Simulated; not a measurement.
# SrO10Cs2Nb3, r2SCAN: a self-consistent calculation at fixed positions

Program: an electronic-structure code (development build), plane waves with its own PAW datasets. The cell is a known structure type with other elements put in, at an estimated volume. It was generated, and needn't be a real material.

## Input

Lengths are in Å, energies in eV and positions fractional. Keys for the starting density, mixing and convergence are left out.

```yaml
crystal:
  lattice:
    - [4.06674367, 0.0, 0.0]
    - [0.0, 4.06674367, 0.0]
    - [0.0, 0.0, 15.93235854]
  atoms:
    - { symbol: Sr, position: [0.5, 0.5, 0.5] }
    - { symbol: O, position: [0.0, 0.0, 0.402] }
    - { symbol: O, position: [0.0, 0.0, 0.598] }
    - { symbol: O, position: [0.0, 0.5, 0.268] }
    - { symbol: O, position: [0.5, 0.0, 0.268] }
    - { symbol: O, position: [0.0, 0.5, 0.732] }
    - { symbol: O, position: [0.5, 0.0, 0.732] }
    - { symbol: Cs, position: [0.5, 0.5, 0.1437] }
    - { symbol: Cs, position: [0.5, 0.5, 0.8563] }
    - { symbol: Nb, position: [0.0, 0.0, 0.2908] }
    - { symbol: Nb, position: [0.0, 0.0, 0.7092] }
    - { symbol: O, position: [0.0, 0.0, 0.122] }
    - { symbol: O, position: [0.0, 0.0, 0.878] }
    - { symbol: O, position: [0.0, 0.5, 0.0] }
    - { symbol: O, position: [0.5, 0.0, 0.0] }
    - { symbol: Nb, position: [0.0, 0.0, 0.0] }
kpoints:
  mp_grid: { grid: [5, 5, 2], shift: [0.0, 0.0, 0.5] }
magnetization:
  spin_polarized: false
scf:
  occupations: { method: gaussian, width: 0.0804 }
  lower_state_search: "off"
hamiltonian:
  pseudopotentials: { kind: paw }
  xc: r2scan
basis:
  ecutwfc: 500
```

## Result

- Free energy: -34315.1738 eV per cell, -2144.6984 eV per atom (its zero depends on the PAW datasets)
- Energy extrapolated to zero smearing: -34315.1545 eV per cell
- Valence electrons: 127
- k-points at the start of the run: 6
- Spin: not polarised

Electrons near each atom are the smooth valence density's integral over a sphere (radii in Å: Sr 1.40, O 0.95, Cs 1.40, Nb 1.40). The spheres may overlap, only waves up to 11 Å⁻¹ are summed, and the values aren't ionic charges.

| Atom | Electrons |
|---|---|
| Sr 1 | 7.79 |
| O 2 | 5.75 |
| O 3 | 5.75 |
| O 4 | 5.70 |
| O 5 | 5.70 |
| O 6 | 5.70 |
| O 7 | 5.70 |
| Cs 8 | 6.81 |
| Cs 9 | 6.81 |
| Nb 10 | 11.78 |
| Nb 11 | 11.78 |
| O 12 | 5.64 |
| O 13 | 5.64 |
| O 14 | 5.71 |
| O 15 | 5.71 |
| Nb 16 | 11.88 |

Long-wave Fourier components of the smooth valence density, as its integral over the cell times exp(-iG·r), in electrons:

| h k l | d, Å | Re | Im |
|---|---|---|---|
| 0 0 1 | 15.932 | 15.6 | 0.00 |
| 0 0 2 | 7.966 | -10.6 | 0.00 |
| 0 0 3 | 5.311 | 19.8 | 0.00 |
| 0 1 0 | 4.067 | 30.8 | 0.00 |
| 1 0 0 | 4.067 | 30.8 | 0.00 |
| 0 0 4 | 3.983 | 25.0 | 0.00 |
| 0 1 1 | 3.940 | 3.04 | 0.00 |
| 0 1 -1 | 3.940 | 3.04 | 0.00 |
| 1 0 1 | 3.940 | 3.04 | 0.00 |
| 1 0 -1 | 3.940 | 3.04 | 0.00 |
| 0 1 2 | 3.622 | -5.38 | 0.00 |
| 0 1 -2 | 3.622 | -5.38 | 0.00 |
| 1 0 2 | 3.622 | -5.38 | 0.00 |
| 1 0 -2 | 3.622 | -5.38 | 0.00 |

This state isn't known to be the ground state.
